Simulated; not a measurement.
# NaBiCs2Br6, PBEsol: a self-consistent calculation at fixed positions

Program: an electronic-structure code (development build), plane waves with its own PAW datasets. The cell is a known structure type with other elements put in, at an estimated volume, with no exact symmetry. It was generated, and needn't be a real material.

## Input

Lengths are in Å, energies in eV and positions fractional. Keys for the starting density, mixing and convergence are left out.

```yaml
crystal:
  lattice:
    - [0.08348667, 5.52168835, 5.6363238]
    - [5.77307934, 0.03508236, 5.6847281]
    - [5.71524695, 5.51226026, 0.09291476]
  atoms:
    - { symbol: Na, position: [0.057155, 0.020032, 0.98814] }
    - { symbol: Bi, position: [0.489708, 0.457101, 0.485851] }
    - { symbol: Cs, position: [0.242339, 0.199667, 0.270043] }
    - { symbol: Cs, position: [0.706316, 0.759118, 0.762418] }
    - { symbol: Br, position: [0.76648, 0.260117, 0.260677] }
    - { symbol: Br, position: [0.23244, 0.79663, 0.240332] }
    - { symbol: Br, position: [0.224422, 0.730857, 0.788842] }
    - { symbol: Br, position: [0.715107, 0.233401, 0.765593] }
    - { symbol: Br, position: [0.264227, 0.238107, 0.729275] }
    - { symbol: Br, position: [0.682983, 0.806287, 0.262345] }
kpoints:
  mp_grid: { grid: [3, 3, 3], shift: [0.0, 0.5, 0.0] }
magnetization:
  spin_polarized: false
scf:
  occupations: { method: fermi_dirac }
  lower_state_search: "off"
hamiltonian:
  pseudopotentials: { kind: paw }
  xc: pbesol
basis:
  ecutwfc: 420
```

## Result

- Free energy: -41319.7141 eV per cell, -4131.9714 eV per atom (its zero depends on the PAW datasets)
- Energy extrapolated to zero smearing: -41319.7141 eV per cell
- Valence electrons: 84
- k-points at the start of the run: 14
- Spin: not polarised

Electrons near each atom are the smooth valence density's integral over a sphere (radii in Å: Na 1.40, Bi 1.40, Cs 1.40, Br 1.40). The spheres may overlap, only waves up to 11 Å⁻¹ are summed, and the values aren't ionic charges.

| Atom | Electrons |
|---|---|
| Na 1 | 8.55 |
| Bi 2 | 12.79 |
| Cs 3 | 6.69 |
| Cs 4 | 6.67 |
| Br 5 | 6.19 |
| Br 6 | 6.15 |
| Br 7 | 6.05 |
| Br 8 | 6.06 |
| Br 9 | 6.23 |
| Br 10 | 6.05 |

Long-wave Fourier components of the smooth valence density, as its integral over the cell times exp(-iG·r), in electrons:

| h k l | d, Å | Re | Im |
|---|---|---|---|
| 1 1 1 | 6.550 | -7.60 | -8.01 |
| 0 1 0 | 6.495 | 2.23 | -4.24 |
| 1 0 0 | 6.425 | -8.44 | -4.51 |
| 0 0 1 | 6.409 | -3.93 | -0.67 |
| 0 1 1 | 5.701 | 17.1 | 2.40 |
| 1 1 0 | 5.613 | 16.7 | -2.29 |
| 1 0 1 | 5.499 | 17.6 | -2.11 |
| 1 2 1 | 4.051 | 14.0 | 6.53 |
| 1 1 2 | 3.967 | 16.3 | 5.74 |
| 1 0 -1 | 3.951 | 17.5 | -2.09 |
| 1 -1 0 | 3.949 | 16.0 | -3.35 |
| 2 1 1 | 3.944 | 14.4 | -1.49 |
| 0 1 -1 | 3.913 | 17.1 | 5.94 |
| 1 2 2 | 3.452 | 3.08 | -9.43 |

This state isn't known to be the ground state.
